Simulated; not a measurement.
# NaF, a composed functional: a self-consistent calculation at fixed positions

Program: an electronic-structure code (development build), plane waves with its own PAW datasets. The cell matches entry 1011141 of the Crystallography Open Database, at 0.967 times its volume per atom.

## Input

Lengths are in Å, energies in eV and positions fractional. Keys for the starting density, mixing and convergence are left out.

```yaml
crystal:
  lattice:
    - [0.0, 2.28128633, 2.28128633]
    - [2.28128633, 0.0, 2.28128633]
    - [2.28128633, 2.28128633, 0.0]
  atoms:
    - { symbol: Na, position: [0.0, 0.0, 0.0] }
    - { symbol: F, position: [0.5, 0.5, 0.5] }
kpoints:
  mp_grid: { grid: [7, 7, 7], shift: [0.0, 0.0, 0.0] }
magnetization:
  spin_polarized: false
scf:
  occupations: { method: fermi_dirac, width: 0.0204 }
  lower_state_search: "off"
hamiltonian:
  pseudopotentials: { kind: paw }
  xc:
    exchange: { pbe: { weight: 1.0, kappa: 0.478, mu: 0.1589 } }
    correlation: pbe
basis:
  ecutwfc: 420
```

## Result

- Free energy: -2280.7553 eV per cell, -1140.3776 eV per atom (its zero depends on the PAW datasets)
- Energy extrapolated to zero smearing: -2280.7553 eV per cell
- Valence electrons: 16
- k-points at the start of the run: 20
- Spin: not polarised

Electrons near each atom are the smooth valence density's integral over a sphere (radii in Å: Na 1.40, F 0.96). The spheres may overlap, only waves up to 11 Å⁻¹ are summed, and the values aren't ionic charges.

| Atom | Electrons |
|---|---|
| Na 1 | 8.53 |
| F 2 | 6.72 |

Long-wave Fourier components of the smooth valence density, as its integral over the cell times exp(-iG·r), in electrons:

| h k l | d, Å | Re | Im |
|---|---|---|---|
| 0 0 1 | 2.634 | 1.18 | 0.00 |
| 0 1 0 | 2.634 | 1.18 | 0.00 |
| 1 0 0 | 2.634 | 1.18 | 0.00 |
| 1 1 1 | 2.634 | 1.18 | 0.00 |
| 0 1 1 | 2.281 | 10.4 | 0.00 |
| 1 0 1 | 2.281 | 10.4 | 0.00 |
| 1 1 0 | 2.281 | 10.4 | 0.00 |
| 0 1 -1 | 1.613 | 7.32 | 0.00 |
| 1 0 -1 | 1.613 | 7.32 | 0.00 |
| 1 1 2 | 1.613 | 7.32 | 0.00 |
| 1 -1 0 | 1.613 | 7.32 | 0.00 |
| 1 2 1 | 1.613 | 7.32 | 0.00 |
| 2 1 1 | 1.613 | 7.32 | 0.00 |
| 0 1 2 | 1.376 | 1.30 | 0.00 |

This state isn't known to be the ground state.
